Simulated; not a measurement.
# Er4Cu4S8, PBE: a self-consistent calculation at fixed positions

Program: an electronic-structure code (development build), plane waves with its own PAW datasets. The cell is strained, with displaced atoms. It was generated, and needn't be a real material.

## Input

Lengths are in Å, energies in eV and positions fractional. Keys for the starting density, mixing and convergence are left out.

```yaml
crystal:
  lattice:
    - [13.34752, -0.121927, 0.029487]
    - [-0.036193, 3.860671, -0.012621]
    - [0.013865, -0.019992, 6.1656]
  atoms:
    - { symbol: Er, position: [0.129768, 0.254536, 0.475954] }
    - { symbol: Er, position: [0.358401, 0.69751, 0.990107] }
    - { symbol: Er, position: [0.633447, 0.193358, 0.019533] }
    - { symbol: Er, position: [0.862474, 0.759662, 0.488468] }
    - { symbol: Cu, position: [0.451684, 0.296444, 0.384272] }
    - { symbol: Cu, position: [0.055363, 0.748913, 0.879869] }
    - { symbol: Cu, position: [0.953007, 0.261672, 0.100163] }
    - { symbol: Cu, position: [0.554987, 0.74654, 0.585034] }
    - { symbol: S, position: [0.300444, 0.248748, 0.246306] }
    - { symbol: S, position: [0.218407, 0.787608, 0.717372] }
    - { symbol: S, position: [0.802313, 0.276629, 0.279137] }
    - { symbol: S, position: [0.705111, 0.747248, 0.76798] }
    - { symbol: S, position: [0.467228, 0.275774, 0.736588] }
    - { symbol: S, position: [0.042775, 0.72848, 0.259213] }
    - { symbol: S, position: [0.956941, 0.207725, 0.73488] }
    - { symbol: S, position: [0.547207, 0.778626, 0.217359] }
kpoints:
  mp_grid: { grid: [2, 5, 3], shift: [0.0, 0.5, 0.0] }
magnetization:
  spin_polarized: false
scf:
  occupations: { method: fermi_dirac }
  lower_state_search: "off"
hamiltonian:
  pseudopotentials: { kind: paw }
  xc: pbe
basis:
  ecutwfc: 420
```

## Result

- Free energy: -82079.3959 eV per cell, -5129.9622 eV per atom (its zero depends on the PAW datasets)
- Energy extrapolated to zero smearing: -82078.2859 eV per cell
- Valence electrons: 212
- k-points at the start of the run: 16
- Spin: not polarised

Electrons near each atom are the smooth valence density's integral over a sphere (radii in Å: Er 1.40, Cu 1.40, S 1.32). The spheres may overlap, only waves up to 11 Å⁻¹ are summed, and the values aren't ionic charges.

| Atom | Electrons |
|---|---|
| Er 1 | 20.09 |
| Er 2 | 20.10 |
| Er 3 | 20.21 |
| Er 4 | 20.19 |
| Cu 5 | 18.82 |
| Cu 6 | 18.53 |
| Cu 7 | 18.70 |
| Cu 8 | 18.70 |
| S 9 | 5.53 |
| S 10 | 5.42 |
| S 11 | 5.57 |
| S 12 | 5.44 |
| S 13 | 5.50 |
| S 14 | 5.53 |
| S 15 | 5.47 |
| S 16 | 5.60 |

Long-wave Fourier components of the smooth valence density, as the integral over the cell of the density times exp(-iG·r), in electrons:

| h k l | d, Å | Re | Im |
|---|---|---|---|
| 1 0 0 | 13.346 | 0.36 | 0.18 |
| 2 0 0 | 6.673 | 46.6 | -2.55 |
| 0 0 1 | 6.165 | -2.60 | -6.47 |
| 1 0 1 | 5.606 | 2.12 | -0.55 |
| 1 0 -1 | 5.588 | -1.70 | -3.40 |
| 2 0 1 | 4.538 | 18.9 | -1.36 |
| 2 0 -1 | 4.519 | -22.3 | 2.37 |
| 3 0 0 | 4.449 | 2.09 | 1.59 |
| 0 1 0 | 3.860 | -4.51 | 0.87 |
| 1 -1 0 | 3.727 | 4.45 | 10.5 |
| 1 1 0 | 3.690 | 2.90 | 8.72 |
| 3 0 1 | 3.615 | 82.9 | 5.74 |
| 3 0 -1 | 3.600 | 80.3 | -2.35 |
| 2 -1 0 | 3.368 | 6.14 | -7.45 |

This state isn't known to be the ground state. Spin polarisation was switched off, and a magnetic state may lie much lower.
